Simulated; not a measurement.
# C2SO3NH5, r2SCAN: a self-consistent calculation at fixed positions

Program: an electronic-structure code (development build), plane waves with its own PAW datasets. The system is an isolated atom, molecule or cluster in a periodic box.

## Input

Lengths are in Å, energies in eV and positions fractional. Keys for the starting density, mixing and convergence are left out.

```yaml
crystal:
  lattice:
    - [13.408718, 0.0, 0.0]
    - [0.0, 12.833374, 0.0]
    - [0.0, 0.0, 15.751626]
  atoms:
    - { symbol: C, position: [0.482367896, 0.495829324, 0.375281751] }
    - { symbol: S, position: [0.452061911, 0.382333715, 0.443534258] }
    - { symbol: O, position: [0.365928468, 0.445130962, 0.497852013] }
    - { symbol: O, position: [0.413506708, 0.515789711, 0.547514217] }
    - { symbol: "N", position: [0.388813722, 0.489502566, 0.634916144] }
    - { symbol: O, position: [0.377898408, 0.547832359, 0.688499982] }
    - { symbol: C, position: [0.577383705, 0.556680512, 0.411247428] }
    - { symbol: H, position: [0.495275257, 0.468762644, 0.311500018] }
    - { symbol: H, position: [0.42276858, 0.551501224, 0.372681363] }
    - { symbol: H, position: [0.591199841, 0.617666285, 0.371497088] }
    - { symbol: H, position: [0.565377776, 0.575909759, 0.470362246] }
    - { symbol: H, position: [0.634071532, 0.502801956, 0.400993572] }
kpoints:
  mp_grid: { grid: [1, 1, 1], shift: [0.0, 0.0, 0.0] }
magnetization:
  spin_polarized: false
scf:
  occupations: { method: gaussian, width: 0.0539 }
  lower_state_search: "off"
hamiltonian:
  pseudopotentials: { kind: paw }
  xc: r2scan
basis:
  ecutwfc: 500
```

## Result

- Free energy: -3570.4691 eV per cell, -297.5391 eV per atom (its zero depends on the PAW datasets)
- Energy extrapolated to zero smearing: -3570.4691 eV per cell
- Valence electrons: 42
- k-points at the start of the run: 1
- Spin: not polarised

Electrons near each atom are the smooth valence density's integral over a sphere (radii in Å: C 1.06, S 1.32, O 0.95, N 1.02, H 0.66). The spheres may overlap, only waves up to 11 Å⁻¹ are summed, and the values aren't ionic charges.

| Atom | Electrons |
|---|---|
| C 1 | 4.46 |
| S 2 | 5.90 |
| O 3 | 5.93 |
| O 4 | 5.92 |
| N 5 | 5.93 |
| O 6 | 6.12 |
| C 7 | 4.82 |
| H 8 | 0.90 |
| H 9 | 0.90 |
| H 10 | 0.97 |
| H 11 | 1.03 |
| H 12 | 0.95 |

Long-wave Fourier components of the smooth valence density, as its integral over the cell times exp(-iG·r), in electrons:

| h k l | d, Å | Re | Im |
|---|---|---|---|
| 0 0 1 | 15.752 | -32.2 | 0.99 |
| 1 0 0 | 13.409 | -33.9 | -13.9 |
| 0 1 0 | 12.833 | -38.0 | -1.41 |
| 1 0 1 | 10.210 | 33.5 | 10.9 |
| 1 0 -1 | 10.210 | 18.6 | 9.35 |
| 0 1 1 | 9.949 | 27.3 | 0.78 |
| 0 1 -1 | 9.949 | 30.5 | 4.09 |
| 1 1 0 | 9.271 | 28.2 | 14.2 |
| 1 -1 0 | 9.271 | 32.9 | 11.7 |
| 1 1 1 | 7.990 | -26.5 | -9.49 |
| 1 1 -1 | 7.990 | -14.7 | -13.2 |
| 1 -1 1 | 7.990 | -34.4 | -9.48 |
| 1 -1 -1 | 7.990 | -17.6 | -5.32 |
| 0 0 2 | 7.876 | 11.9 | 2.54 |

This state isn't known to be the ground state.
